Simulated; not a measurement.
# CSnGaCa, HSE06 with spin-orbit coupling: a self-consistent calculation at fixed positions

Program: an electronic-structure code (development build), plane waves with its own PAW datasets. The cell is a known structure type with other elements put in, at an estimated volume. It was generated, and needn't be a real material.

## Input

Lengths are in Å, energies in eV and positions fractional. Keys for the starting density, mixing and convergence are left out.

```yaml
crystal:
  lattice:
    - [2.228596, 3.860037, 0.0]
    - [-2.228596, 3.860037, 0.0]
    - [0.0, 0.0, 5.049458]
  atoms:
    - { symbol: C, position: [0.6667, 0.6666, 0.964] }
    - { symbol: Sn, position: [0.3333, 0.3334, 0.4465] }
    - { symbol: Ga, position: [0.6667, 0.6666, 0.6164] }
    - { symbol: Ca, position: [0.0, 0.0, 0.0] }
kpoints:
  mp_grid: { grid: [3, 3, 2], shift: [0, 0, 0] }
magnetization:
  noncollinear: true
  spin_orbit: true
scf:
  occupations: { method: fermi_dirac }
hamiltonian:
  pseudopotentials: { kind: paw_fr }
  xc: hse06
basis:
  ecutwfc: 420
```

## Result

The hybrid ran on the mesh above. Its free energy and density were then corrected to a 5×5×4 mesh, by adding the change that a PBE run showed between the two meshes.

- Free energy: -11874.7937 eV per cell, -2968.6984 eV per atom (its zero depends on the PAW datasets)
- Valence electrons: 41
- k-points at the start of the run: 8
- Spin: spinor wavefunctions, with every site's spin moment under 0.01 μB

Electrons near each atom are the smooth valence density's integral over a sphere (radii in Å: C 1.06, Sn 1.40, Ga 1.40, Ca 1.40). The spheres may overlap, only waves up to 11 Å⁻¹ are summed, and the values aren't ionic charges.

| Atom | Electrons |
|---|---|
| C 1 | 3.64 |
| Sn 2 | 12.22 |
| Ga 3 | 12.60 |
| Ca 4 | 8.43 |

Long-wave Fourier components of the smooth valence density, as its integral over the cell times exp(-iG·r), in electrons:

| h k l | d, Å | Re | Im |
|---|---|---|---|
| 0 0 1 | 5.050 | -7.76 | 4.49 |
| 0 1 0 | 3.860 | -4.87 | 3.05 |
| 1 0 0 | 3.860 | -4.85 | 3.05 |
| 1 1 0 | 3.860 | -4.85 | -3.05 |
| 0 1 1 | 3.067 | 3.67 | 0.99 |
| 0 1 -1 | 3.067 | 19.9 | 4.91 |
| 1 0 1 | 3.067 | 3.65 | 0.99 |
| 1 0 -1 | 3.067 | 19.9 | 4.92 |
| 1 1 1 | 3.067 | 19.9 | -4.92 |
| 1 1 -1 | 3.067 | 3.65 | -0.99 |
| 0 0 2 | 2.525 | 12.9 | -2.93 |
| 1 -1 0 | 2.229 | 19.0 | 0.00 |
| 1 2 0 | 2.229 | 19.0 | 0.00 |
| 2 1 0 | 2.229 | 19.0 | 0.00 |

This state isn't known to be the ground state.
